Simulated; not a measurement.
# Cr4F10, a composed functional: a self-consistent calculation at fixed positions

Program: an electronic-structure code (development build), plane waves with its own PAW datasets. The cell is strained, with displaced atoms. It was generated, and needn't be a real material.

## Input

Lengths are in Å, energies in eV and positions fractional. Keys for the starting density, mixing and convergence are left out.

```yaml
crystal:
  lattice:
    - [3.938362, 3.780967, 0.006781]
    - [3.886627, -3.727652, 0.001784]
    - [-3.619405, -0.028711, -6.197864]
  atoms:
    - { symbol: Cr, position: [0.035945, 0.002739, 0.031101] }
    - { symbol: Cr, position: [0.560958, 0.49559, 0.524466] }
    - { symbol: Cr, position: [0.473804, 0.491118, 0.008618] }
    - { symbol: Cr, position: [0.030097, 0.017277, 0.49627] }
    - { symbol: F, position: [0.808363, 0.710694, 0.76299] }
    - { symbol: F, position: [0.141431, 0.302922, 0.230293] }
    - { symbol: F, position: [0.102267, 0.15953, 0.832485] }
    - { symbol: F, position: [0.30194, 0.379663, 0.647024] }
    - { symbol: F, position: [0.956366, 0.866975, 0.181316] }
    - { symbol: F, position: [0.626212, 0.607601, 0.328074] }
    - { symbol: F, position: [0.328822, 0.859833, 0.027221] }
    - { symbol: F, position: [0.710452, 0.222727, 0.463986] }
    - { symbol: F, position: [0.680276, 0.136647, 0.929732] }
    - { symbol: F, position: [0.330751, 0.841253, 0.546277] }
kpoints:
  mp_grid: { grid: [4, 4, 3], shift: [0.5, 0.0, 0.5] }
magnetization:
  spin_polarized: false
scf:
  occupations: { method: fermi_dirac, width: 0.1262 }
  lower_state_search: "off"
hamiltonian:
  pseudopotentials: { kind: paw }
  xc: { exchange: { b88: 0.39, slater: 0.61 }, correlation: lyp }
basis:
  ecutwfc: 420
```

## Result

- Free energy: -21277.4504 eV per cell, -1519.8179 eV per atom (its zero depends on the PAW datasets)
- Energy extrapolated to zero smearing: -21276.7403 eV per cell
- Valence electrons: 126
- k-points at the start of the run: 24
- Spin: not polarised

Electrons near each atom are the smooth valence density's integral over a sphere (radii in Å: Cr 1.40, F 0.96). The spheres may overlap, only waves up to 11 Å⁻¹ are summed, and the values aren't ionic charges.

| Atom | Electrons |
|---|---|
| Cr 1 | 15.75 |
| Cr 2 | 14.86 |
| Cr 3 | 12.96 |
| Cr 4 | 13.49 |
| F 5 | 6.75 |
| F 6 | 6.76 |
| F 7 | 6.66 |
| F 8 | 6.64 |
| F 9 | 6.79 |
| F 10 | 6.70 |
| F 11 | 6.73 |
| F 12 | 6.81 |
| F 13 | 6.64 |
| F 14 | 6.68 |

Long-wave Fourier components of the smooth valence density, as its integral over the cell times exp(-iG·r), in electrons:

| h k l | d, Å | Re | Im |
|---|---|---|---|
| 0 0 1 | 6.194 | -0.06 | 0.01 |
| 1 0 0 | 5.049 | 1.08 | -4.27 |
| 0 1 0 | 4.993 | 7.29 | -4.23 |
| 1 0 -1 | 4.934 | 5.95 | -2.00 |
| 0 1 -1 | 4.875 | 7.63 | 3.36 |
| 1 1 -1 | 3.908 | 1.24 | 14.2 |
| 1 -1 0 | 3.754 | 46.7 | -3.69 |
| 1 1 0 | 3.376 | 39.7 | -11.8 |
| 1 0 1 | 3.342 | 7.32 | -10.7 |
| 0 1 1 | 3.328 | 13.5 | 0.55 |
| 1 0 -2 | 3.243 | 0.83 | -1.85 |
| 1 1 -2 | 3.238 | 49.1 | -3.14 |
| 0 1 -2 | 3.225 | 3.48 | -4.50 |
| 1 -1 -1 | 3.212 | 0.39 | 5.61 |

This state isn't known to be the ground state.
